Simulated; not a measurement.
# PdH, r2SCAN50: a self-consistent calculation at fixed positions

Program: an electronic-structure code (development build), plane waves with its own PAW datasets. The cell is strained, with displaced atoms. It was generated, and needn't be a real material.

## Input

Lengths are in Å, energies in eV and positions fractional. Keys for the starting density, mixing and convergence are left out.

```yaml
crystal:
  lattice:
    - [0.006104, 2.073091, 2.014717]
    - [2.01226, -0.036391, 2.057212]
    - [2.022281, 2.125607, -0.046412]
  atoms:
    - { symbol: Pd, position: [0.085813, 0.934631, 0.985163], spin: 1.0 }
    - { symbol: H, position: [0.536831, 0.515329, 0.471619] }
kpoints:
  mp_grid: { grid: [5, 5, 5], shift: [0, 0, 0] }
magnetization:
  spin_polarized: true
scf:
  occupations: { method: fermi_dirac, width: 0.0361 }
hamiltonian:
  pseudopotentials: { kind: paw }
  xc: r2scan50
basis:
  ecutwfc: 500
```

## Result

The hybrid ran on the mesh above. Its free energy and density were then corrected to a 8×7×7 mesh, by adding the change that an r2SCAN run showed between the two meshes.

- Free energy: -6999.7093 eV per cell, -3499.8547 eV per atom (its zero depends on the PAW datasets)
- Valence electrons: 19
- k-points at the start of the run: 63
- Spin: collinear, with every site's spin moment under 0.01 μB

Electrons near each atom are the smooth valence density's integral over a sphere (radii in Å: Pd 1.40, H 0.66). The spheres may overlap, only waves up to 11 Å⁻¹ are summed, and the values aren't ionic charges.

| Atom | Electrons |
|---|---|
| Pd 1 | 17.47 |
| H 2 | 0.58 |

Long-wave Fourier components of the smooth valence density, as the integral over the cell of the density times exp(-iG·r), in electrons:

| h k l | d, Å | Re | Im |
|---|---|---|---|
| 0 0 1 | 2.422 | 9.07 | 0.81 |
| 0 1 0 | 2.406 | 8.24 | 3.87 |
| 1 1 1 | 2.353 | 8.81 | -0.25 |
| 1 0 0 | 2.344 | 7.47 | -4.65 |
| 1 0 1 | 2.116 | 7.68 | -3.51 |
| 1 1 0 | 2.058 | 8.07 | -1.12 |
| 0 1 1 | 2.014 | 6.96 | 3.66 |
| 0 1 -1 | 1.508 | 4.25 | 1.27 |
| 1 1 2 | 1.465 | 4.15 | 0.23 |
| 1 -1 0 | 1.453 | 2.44 | -3.18 |
| 2 1 1 | 1.445 | 3.37 | -2.14 |
| 1 0 -1 | 1.441 | 3.23 | -2.31 |
| 1 2 1 | 1.438 | 3.68 | 1.33 |
| 1 0 2 | 1.285 | 2.35 | -0.92 |

This state isn't known to be the ground state.
